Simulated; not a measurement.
# Sn4O4, r2SCAN: a self-consistent calculation at fixed positions

Program: an electronic-structure code (development build), plane waves with its own PAW datasets. The cell is a known structure type with other elements put in, at an estimated volume, with no exact symmetry. It was generated, and needn't be a real material.

## Input

Lengths are in Å, energies in eV and positions fractional. Keys for the starting density, mixing and convergence are left out.

```yaml
crystal:
  lattice:
    - [2.45081551, 2.82392082, 0.01534696]
    - [2.48412457, -2.85303717, 0.00634063]
    - [-0.04823331, -0.01750905, -10.99473174]
  atoms:
    - { symbol: Sn, position: [0.019661, 0.016, 0.9803] }
    - { symbol: Sn, position: [0.040263, 0.95791, 0.494129] }
    - { symbol: Sn, position: [0.502146, 0.531558, 0.740535] }
    - { symbol: Sn, position: [0.568288, 0.450853, 0.234158] }
    - { symbol: O, position: [0.434359, 0.965474, 0.643006] }
    - { symbol: O, position: [0.627721, 0.099257, 0.121329] }
    - { symbol: O, position: [0.055623, 0.527549, 0.635303] }
    - { symbol: O, position: [0.911138, 0.445238, 0.123445] }
kpoints:
  mp_grid: { grid: [5, 5, 2], shift: [0.0, 0.0, 0.5] }
magnetization:
  spin_polarized: false
scf:
  occupations: { method: cold, width: 0.0165 }
  lower_state_search: "off"
hamiltonian:
  pseudopotentials: { kind: paw }
  xc: r2scan
basis:
  ecutwfc: 500
```

## Result

- Free energy: -26419.2054 eV per cell, -3302.4007 eV per atom (its zero depends on the PAW datasets)
- Energy extrapolated to zero smearing: -26419.2054 eV per cell
- Valence electrons: 80
- k-points at the start of the run: 25
- Spin: not polarised

Electrons near each atom are the smooth valence density's integral over a sphere (radii in Å: Sn 1.40, O 0.95). The spheres may overlap, only waves up to 11 Å⁻¹ are summed, and the values aren't ionic charges.

| Atom | Electrons |
|---|---|
| Sn 1 | 12.03 |
| Sn 2 | 12.00 |
| Sn 3 | 12.34 |
| Sn 4 | 13.02 |
| O 5 | 5.71 |
| O 6 | 5.82 |
| O 7 | 5.69 |
| O 8 | 5.86 |

Long-wave Fourier components of the smooth valence density, as its integral over the cell times exp(-iG·r), in electrons:

| h k l | d, Å | Re | Im |
|---|---|---|---|
| 0 0 1 | 10.994 | 1.31 | 2.10 |
| 0 0 2 | 5.497 | -1.79 | -21.7 |
| 0 1 0 | 3.746 | -0.49 | -2.05 |
| 1 0 0 | 3.703 | 1.26 | 2.92 |
| 0 0 3 | 3.665 | 0.44 | -0.19 |
| 0 1 -1 | 3.551 | 8.40 | -9.11 |
| 0 1 1 | 3.541 | -9.16 | -6.85 |
| 1 0 -1 | 3.518 | -10.5 | 8.70 |
| 1 0 1 | 3.500 | 10.6 | 7.46 |
| 0 1 -2 | 3.102 | 34.3 | -4.01 |
| 0 1 2 | 3.089 | 28.9 | 7.45 |
| 1 0 -2 | 3.083 | 28.7 | -9.84 |
| 1 0 2 | 3.059 | 35.1 | -1.62 |
| 1 -1 0 | 2.838 | 10.8 | -8.02 |

This state isn't known to be the ground state.
